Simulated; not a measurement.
# HgCuIr4S8, PBE: a self-consistent calculation at fixed positions

Program: an electronic-structure code (development build), plane waves with its own PAW datasets. The cell is a crystal's, with a point defect. It was generated, and needn't be a real material.

## Input

Lengths are in Å, energies in eV and positions fractional. Keys for the starting density, mixing and convergence are left out.

```yaml
crystal:
  lattice:
    - [0.105675, 6.975508, 0.063263]
    - [6.931484, 0.105675, -0.076752]
    - [3.574629, 3.494393, -5.003051]
  atoms:
    - { symbol: Hg, position: [0.998575, 0.996329, 0.004719] }
    - { symbol: Cu, position: [0.746037, 0.254765, 0.510987] }
    - { symbol: Ir, position: [0.880938, 0.628353, 0.738656] }
    - { symbol: Ir, position: [0.376583, 0.624337, 0.249669] }
    - { symbol: Ir, position: [0.360722, 0.612311, 0.756099] }
    - { symbol: Ir, position: [0.376306, 0.117529, 0.256916] }
    - { symbol: S, position: [0.634914, 0.392502, 0.22346] }
    - { symbol: S, position: [0.139919, 0.406931, 0.715908] }
    - { symbol: S, position: [0.148742, 0.3848, 0.217826] }
    - { symbol: S, position: [0.137772, 0.877051, 0.719136] }
    - { symbol: S, position: [0.1237, 0.854119, 0.284991] }
    - { symbol: S, position: [0.617201, 0.37336, 0.77098] }
    - { symbol: S, position: [0.592987, 0.851019, 0.292609] }
    - { symbol: S, position: [0.615523, 0.854985, 0.778643] }
kpoints:
  mp_grid: { grid: [3, 3, 4], shift: [0.5, 0.5, 0.0] }
magnetization:
  spin_polarized: false
scf:
  occupations: { method: gaussian, width: 0.0951 }
  lower_state_search: "off"
hamiltonian:
  pseudopotentials: { kind: paw }
  xc: pbe
basis:
  ecutwfc: 420
```

## Result

- Free energy: -75399.4079 eV per cell, -5385.6720 eV per atom (its zero depends on the PAW datasets)
- Energy extrapolated to zero smearing: -75399.3930 eV per cell
- Valence electrons: 155
- k-points at the start of the run: 19
- Spin: not polarised

Electrons near each atom are the smooth valence density's integral over a sphere (radii in Å: Hg 1.40, Cu 1.40, Ir 1.40, S 1.32). The spheres may overlap, only waves up to 11 Å⁻¹ are summed, and the values aren't ionic charges.

| Atom | Electrons |
|---|---|
| Hg 1 | 19.05 |
| Cu 2 | 18.90 |
| Ir 3 | 16.27 |
| Ir 4 | 16.22 |
| Ir 5 | 16.27 |
| Ir 6 | 16.20 |
| S 7 | 5.51 |
| S 8 | 5.77 |
| S 9 | 5.55 |
| S 10 | 5.70 |
| S 11 | 5.76 |
| S 12 | 5.56 |
| S 13 | 5.70 |
| S 14 | 5.51 |

Long-wave Fourier components of the smooth valence density, as its integral over the cell times exp(-iG·r), in electrons:

| h k l | d, Å | Re | Im |
|---|---|---|---|
| 1 0 0 | 5.769 | -4.44 | -5.85 |
| 0 1 1 | 5.754 | -2.71 | -6.26 |
| 1 0 1 | 5.668 | -5.29 | 5.55 |
| 0 1 0 | 5.633 | -6.39 | 5.66 |
| 0 0 1 | 4.995 | -2.45 | 0.77 |
| 1 1 1 | 4.992 | -3.27 | 1.15 |
| 1 -1 0 | 4.840 | -1.97 | -1.14 |
| 1 1 2 | 3.536 | 29.6 | -3.17 |
| 1 -1 -1 | 3.527 | 29.8 | 3.90 |
| 1 1 0 | 3.526 | 29.7 | 2.15 |
| 2 0 1 | 3.486 | 29.5 | -2.62 |
| 0 2 1 | 3.464 | 29.1 | -0.23 |
| 1 -1 1 | 3.427 | 29.5 | 1.04 |
| 0 1 2 | 3.028 | 23.6 | -25.6 |

This state isn't known to be the ground state.
